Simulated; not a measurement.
# HgPt3Al2, PBE: a self-consistent calculation at fixed positions

Program: an electronic-structure code (development build), plane waves with its own PAW datasets. The cell is a known structure type with other elements put in, then strained and with its atoms displaced. It was generated, and needn't be a real material.

## Input

Lengths are in Å, energies in eV and positions fractional. Keys for the starting density, mixing and convergence are left out.

```yaml
crystal:
  lattice:
    - [5.566507, 0.001976, -0.027172]
    - [-2.781542, 4.840036, 0.016039]
    - [-0.018684, 0.001948, 3.81033]
  atoms:
    - { symbol: Hg, position: [0.032758, 0.051361, 0.990162] }
    - { symbol: Pt, position: [0.475623, 0.010269, 0.473845] }
    - { symbol: Pt, position: [0.484237, 0.467004, 0.542951] }
    - { symbol: Pt, position: [0.009218, 0.536365, 0.472406] }
    - { symbol: Al, position: [0.756625, 0.318543, 0.004217] }
    - { symbol: Al, position: [0.320784, 0.599483, 0.969946] }
kpoints:
  mp_grid: { grid: [4, 4, 5], shift: [0.0, 0.5, 0.5] }
magnetization:
  spin_polarized: false
scf:
  occupations: { method: fermi_dirac }
  lower_state_search: "off"
hamiltonian:
  pseudopotentials: { kind: paw }
  xc: pbe
basis:
  ecutwfc: 420
```

## Result

- Free energy: -52458.9183 eV per cell, -8743.1530 eV per atom (its zero depends on the PAW datasets)
- Energy extrapolated to zero smearing: -52458.8915 eV per cell
- Valence electrons: 80
- k-points at the start of the run: 40
- Spin: not polarised

Electrons near each atom are the smooth valence density's integral over a sphere (radii in Å: Hg 1.40, Pt 1.40, Al 1.40). The spheres may overlap, only waves up to 11 Å⁻¹ are summed, and the values aren't ionic charges.

| Atom | Electrons |
|---|---|
| Hg 1 | 18.56 |
| Pt 2 | 17.13 |
| Pt 3 | 17.24 |
| Pt 4 | 17.35 |
| Al 5 | 2.90 |
| Al 6 | 2.90 |

Long-wave Fourier components of the smooth valence density, as its integral over the cell times exp(-iG·r), in electrons:

| h k l | d, Å | Re | Im |
|---|---|---|---|
| 0 1 0 | 4.841 | -0.36 | -6.39 |
| 1 0 0 | 4.827 | 1.06 | -7.70 |
| 1 -1 0 | 4.824 | 0.41 | -4.30 |
| 0 0 1 | 3.810 | -21.5 | 0.19 |
| 1 -1 -1 | 3.003 | 23.0 | -0.34 |
| 1 0 -1 | 3.002 | 22.1 | 3.13 |
| 0 1 1 | 2.995 | 22.2 | -5.88 |
| 0 1 -1 | 2.993 | 20.0 | -1.52 |
| 1 0 1 | 2.979 | 22.4 | -1.57 |
| 1 -1 1 | 2.977 | 21.6 | 14.2 |
| 1 1 0 | 2.793 | 0.49 | -0.87 |
| 1 -2 0 | 2.791 | 1.05 | 8.64 |
| 2 -1 0 | 2.783 | 1.27 | 1.13 |
| 0 2 0 | 2.421 | 32.1 | -7.56 |

This state isn't known to be the ground state.
